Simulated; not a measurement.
# F6CdTi, r2SCAN +U: a self-consistent calculation at fixed positions

Program: an electronic-structure code (development build), plane waves with its own PAW datasets. The cell matches entry 1527894 of the Crystallography Open Database, at 1.016 times its volume per atom.

## Input

Lengths are in Å, energies in eV and positions fractional. Keys for the starting density, mixing and convergence are left out.

```yaml
crystal:
  lattice:
    - [2.69401417, 1.55539109, 4.75473396]
    - [-2.69401417, 1.55539109, 4.75473396]
    - [0.0, -3.11078218, 4.75473396]
  atoms:
    - { symbol: F, position: [0.385, 0.785, 0.04] }
    - { symbol: F, position: [0.04, 0.385, 0.785] }
    - { symbol: F, position: [0.785, 0.04, 0.385] }
    - { symbol: F, position: [0.615, 0.215, 0.96] }
    - { symbol: F, position: [0.96, 0.615, 0.215] }
    - { symbol: F, position: [0.215, 0.96, 0.615] }
    - { symbol: Cd, position: [0.0, 0.0, 0.0] }
    - { symbol: Ti, position: [0.5, 0.5, 0.5] }
kpoints:
  mp_grid: { grid: [4, 4, 4], shift: [0.5, 0.5, 0.5] }
magnetization:
  spin_polarized: true
scf:
  occupations: { method: fermi_dirac }
hamiltonian:
  pseudopotentials: { kind: paw }
  xc: r2scan
  hubbard:
    projectors: all-electron-ortho-atomic
    sites: [{ species: Ti, l: d, u: 4.82, j: 0.63 }]
basis:
  ecutwfc: 500
```

## Result

- Free energy: -15626.5595 eV per cell, -1953.3199 eV per atom (its zero depends on the PAW datasets)
- Energy extrapolated to zero smearing: -15626.5524 eV per cell
- Valence electrons: 74
- k-points at the start of the run: 12
- Spin: collinear
- Total spin moment of the cell: about 0.0 μB

Electrons near each atom are the smooth valence density's integral over a sphere (radii in Å: F 0.96, Cd 1.40, Ti 1.40). The spheres may overlap, only waves up to 11 Å⁻¹ are summed, and the values aren't ionic charges. The spin moments are the program's own, from other spheres that don't overlap.

| Atom | Electrons | Spin moment, μB |
|---|---|---|
| F 1 | 6.72 | -0.21 |
| F 2 | 6.72 | -0.21 |
| F 3 | 6.72 | -0.21 |
| F 4 | 6.72 | -0.21 |
| F 5 | 6.72 | -0.21 |
| F 6 | 6.72 | -0.21 |
| Cd 7 | 20.08 | -0.52 |
| Ti 8 | 10.10 | 1.48 |

Eigenvalues of the Hubbard occupation matrices (spin up; spin down):

- Ti 8 3d: 0.02 0.05 0.05 0.91 0.91; 0.01 0.01 0.02 0.06 0.06

Long-wave Fourier components of the smooth valence density, as its integral over the cell times exp(-iG·r), in electrons:

| h k l | d, Å | Re | Im |
|---|---|---|---|
| 1 1 1 | 4.755 | 16.9 | 0.00 |
| 1 0 0 | 4.435 | 12.7 | 0.00 |
| 0 0 1 | 4.435 | 12.7 | 0.00 |
| 0 1 0 | 4.435 | 12.7 | 0.00 |
| 0 1 1 | 3.905 | 24.1 | 0.00 |
| 1 0 1 | 3.905 | 24.1 | 0.00 |
| 1 1 0 | 3.905 | 24.1 | 0.00 |
| 1 1 2 | 2.833 | 21.5 | 0.00 |
| 2 1 1 | 2.833 | 21.5 | 0.00 |
| 1 2 1 | 2.833 | 21.5 | 0.00 |
| 0 1 -1 | 2.694 | 4.53 | 0.00 |
| 1 0 -1 | 2.694 | 4.53 | 0.00 |
| 1 -1 0 | 2.694 | 4.53 | 0.00 |
| 2 1 2 | 2.434 | 1.21 | 0.00 |

This state isn't known to be the ground state.
